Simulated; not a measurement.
# Ru2GdGe2, PBE: a self-consistent calculation at fixed positions

Program: an electronic-structure code (development build), plane waves with its own PAW datasets. The cell is a known structure type with other elements put in, then strained and with its atoms displaced. It was generated, and needn't be a real material.

## Input

Lengths are in Å, energies in eV and positions fractional. Keys for the starting density, mixing and convergence are left out.

```yaml
crystal:
  lattice:
    - [0.016002, 4.254652, -0.020646]
    - [4.257924, 0.016002, 0.149928]
    - [1.960728, 2.159596, -4.79802]
  atoms:
    - { symbol: Ru, position: [0.724151, 0.255369, 0.525204] }
    - { symbol: Ru, position: [0.276326, 0.770635, 0.490267] }
    - { symbol: Gd, position: [0.981084, 0.014242, 0.998887] }
    - { symbol: Ge, position: [0.369997, 0.379709, 0.238422] }
    - { symbol: Ge, position: [0.645516, 0.646995, 0.726897] }
kpoints:
  mp_grid: { grid: [5, 5, 4], shift: [0.5, 0.5, 0.0] }
magnetization:
  spin_polarized: false
scf:
  occupations: { method: fermi_dirac }
  lower_state_search: "off"
hamiltonian:
  pseudopotentials: { kind: paw }
  xc: pbe
basis:
  ecutwfc: 420
```

## Result

- Free energy: -29675.1205 eV per cell, -5935.0241 eV per atom (its zero depends on the PAW datasets)
- Energy extrapolated to zero smearing: -29674.6727 eV per cell
- Valence electrons: 78
- k-points at the start of the run: 51
- Spin: not polarised

Electrons near each atom are the smooth valence density's integral over a sphere (radii in Å: Ru 1.40, Gd 1.40, Ge 1.40). The spheres may overlap, only waves up to 11 Å⁻¹ are summed, and the values aren't ionic charges.

| Atom | Electrons |
|---|---|
| Ru 1 | 15.40 |
| Ru 2 | 15.38 |
| Gd 3 | 15.84 |
| Ge 4 | 13.39 |
| Ge 5 | 13.72 |

Long-wave Fourier components of the smooth valence density, as its integral over the cell times exp(-iG·r), in electrons:

| h k l | d, Å | Re | Im |
|---|---|---|---|
| 0 0 1 | 4.853 | -12.7 | 1.28 |
| 0 1 0 | 3.999 | -0.79 | -0.01 |
| 1 0 1 | 3.911 | -2.33 | 0.57 |
| 1 0 0 | 3.882 | -5.51 | 2.21 |
| 0 1 1 | 3.795 | -1.76 | -1.61 |
| 1 1 1 | 3.019 | 10.7 | 2.51 |
| 1 -1 0 | 2.995 | 10.4 | 1.31 |
| 0 1 -1 | 2.668 | 20.3 | -3.47 |
| 1 -1 1 | 2.617 | 25.7 | 2.49 |
| 1 1 0 | 2.615 | 23.2 | -0.80 |
| 1 0 2 | 2.588 | 22.2 | 3.20 |
| 1 0 -1 | 2.563 | 27.0 | -0.94 |
| 1 1 2 | 2.515 | 25.7 | -2.41 |
| 0 1 2 | 2.490 | 18.3 | 1.47 |

This state isn't known to be the ground state.
